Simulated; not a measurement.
# CoS4Mo2, r2SCAN0: a self-consistent calculation at fixed positions

Program: an electronic-structure code (development build), plane waves with its own PAW datasets. The cell matches entry 2106827 of the Crystallography Open Database, at 1.005 times its volume per atom.

## Input

Lengths are in Å, energies in eV and positions fractional. Keys for the starting density, mixing and convergence are left out.

```yaml
crystal:
  lattice:
    - [0.0, 3.282925, 0.0]
    - [3.70136, -1.641462, 5.171453]
    - [2.855974, 0.0, -5.171453]
  atoms:
    - { symbol: Co, position: [0.0, 0.0, 0.0] }
    - { symbol: S, position: [0.3622, 0.7244, 0.0228] }
    - { symbol: S, position: [0.6378, 0.2756, 0.9772] }
    - { symbol: S, position: [0.1045, 0.209, 0.4411] }
    - { symbol: S, position: [0.8955, 0.791, 0.5589] }
    - { symbol: Mo, position: [0.2569, 0.5138, 0.3095] }
    - { symbol: Mo, position: [0.7431, 0.4862, 0.6905] }
kpoints:
  mp_grid: { grid: [4, 2, 2], shift: [0, 0, 0] }
magnetization:
  spin_polarized: false
scf:
  occupations: { method: fermi_dirac, width: 0.0351 }
hamiltonian:
  pseudopotentials: { kind: paw }
  xc: r2scan0
basis:
  ecutwfc: 500
```

## Result

The hybrid ran on the mesh above. Its free energy and density were then corrected to a 6×3×4 mesh, by adding the change that an r2SCAN run showed between the two meshes.

- Free energy: -18688.0038 eV per cell, -2669.7148 eV per atom (its zero depends on the PAW datasets)
- Valence electrons: 69
- k-points at the start of the run: 12
- Spin: not polarised

Electrons near each atom are the smooth valence density's integral over a sphere (radii in Å: Co 1.39, S 1.32, Mo 1.40). The spheres may overlap, only waves up to 11 Å⁻¹ are summed, and the values aren't ionic charges.

| Atom | Electrons |
|---|---|
| Co 1 | 16.67 |
| S 2 | 5.52 |
| S 3 | 5.52 |
| S 4 | 5.61 |
| S 5 | 5.61 |
| Mo 6 | 12.82 |
| Mo 7 | 12.82 |

Long-wave Fourier components of the smooth valence density, as its integral over the cell times exp(-iG·r), in electrons:

| h k l | d, Å | Re | Im |
|---|---|---|---|
| 0 1 0 | 5.740 | -6.79 | 0.00 |
| 0 0 1 | 5.332 | 7.41 | 0.00 |
| 0 1 -1 | 5.171 | 19.8 | 0.00 |
| 0 1 1 | 3.268 | 17.0 | 0.00 |
| 0 2 -1 | 3.157 | 10.1 | 0.00 |
| 1 0 0 | 3.156 | 13.0 | 0.00 |
| 1 -1 0 | 3.156 | 13.0 | 0.00 |
| 0 1 -2 | 2.952 | 19.7 | 0.00 |
| 0 2 0 | 2.870 | 17.9 | 0.00 |
| 1 0 -1 | 2.869 | 21.1 | 0.00 |
| 1 -1 1 | 2.869 | 21.1 | 0.00 |
| 0 0 2 | 2.666 | 9.14 | 0.00 |
| 0 2 -2 | 2.586 | -5.96 | 0.00 |
| 1 0 1 | 2.585 | -6.71 | 0.00 |

This state isn't known to be the ground state.
